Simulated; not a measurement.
# Sb12, LDA: a self-consistent calculation at fixed positions

Program: an electronic-structure code (development build), plane waves with its own PAW datasets. The cell is a known structure type with other elements put in, at an estimated volume. It was generated, and needn't be a real material.

## Input

Lengths are in Å, energies in eV and positions fractional. Keys for the starting density, mixing and convergence are left out.

```yaml
crystal:
  lattice:
    - [6.976556, 0.0, 0.0]
    - [0.0, 6.976556, 0.0]
    - [0.0, 0.0, 8.201852]
  atoms:
    - { symbol: Sb, position: [0.175, 0.369, 0.258] }
    - { symbol: Sb, position: [0.131, 0.675, 0.008] }
    - { symbol: Sb, position: [0.825, 0.631, 0.758] }
    - { symbol: Sb, position: [0.869, 0.325, 0.508] }
    - { symbol: Sb, position: [0.675, 0.131, 0.992] }
    - { symbol: Sb, position: [0.631, 0.825, 0.242] }
    - { symbol: Sb, position: [0.325, 0.869, 0.492] }
    - { symbol: Sb, position: [0.369, 0.175, 0.742] }
    - { symbol: Sb, position: [0.09, 0.09, 0.0] }
    - { symbol: Sb, position: [0.41, 0.59, 0.75] }
    - { symbol: Sb, position: [0.91, 0.91, 0.5] }
    - { symbol: Sb, position: [0.59, 0.41, 0.25] }
kpoints:
  mp_grid: { grid: [3, 3, 3], shift: [0.0, 0.0, 0.5] }
magnetization:
  spin_polarized: false
scf:
  occupations: { method: fermi_dirac }
  lower_state_search: "off"
hamiltonian:
  pseudopotentials: { kind: paw }
  xc: lda
basis:
  ecutwfc: 420
```

## Result

- Free energy: -76025.7569 eV per cell, -6335.4797 eV per atom (its zero depends on the PAW datasets)
- Energy extrapolated to zero smearing: -76025.6037 eV per cell
- Valence electrons: 180
- k-points at the start of the run: 6
- Spin: not polarised

Electrons near each atom are the smooth valence density's integral over a sphere (radii in Å: Sb 1.40). The spheres may overlap, only waves up to 11 Å⁻¹ are summed, and the values aren't ionic charges.

| Atom | Electrons |
|---|---|
| Sb 1 | 13.05 |
| Sb 2 | 13.05 |
| Sb 3 | 13.05 |
| Sb 4 | 13.05 |
| Sb 5 | 13.05 |
| Sb 6 | 13.05 |
| Sb 7 | 13.05 |
| Sb 8 | 13.05 |
| Sb 9 | 13.07 |
| Sb 10 | 13.07 |
| Sb 11 | 13.07 |
| Sb 12 | 13.07 |

Long-wave Fourier components of the smooth valence density, as its integral over the cell times exp(-iG·r), in electrons:

| h k l | d, Å | Re | Im |
|---|---|---|---|
| 0 1 1 | 5.314 | -7.28 | -7.28 |
| 0 1 -1 | 5.314 | 7.28 | -7.28 |
| 1 0 1 | 5.314 | 7.28 | -7.28 |
| 1 0 -1 | 5.314 | -7.28 | -7.28 |
| 1 1 0 | 4.933 | 4.53 | 0.00 |
| 1 -1 0 | 4.933 | 4.53 | 0.00 |
| 1 1 1 | 4.227 | 0.00 | 20.9 |
| 1 1 -1 | 4.227 | 0.00 | 20.9 |
| 1 -1 1 | 4.227 | 20.9 | 0.00 |
| 1 -1 -1 | 4.227 | -20.9 | 0.00 |
| 0 1 2 | 3.535 | 42.8 | 0.00 |
| 0 1 -2 | 3.535 | 42.8 | 0.00 |
| 1 0 2 | 3.535 | 42.8 | 0.00 |
| 1 0 -2 | 3.535 | 42.8 | 0.00 |

This state isn't known to be the ground state.
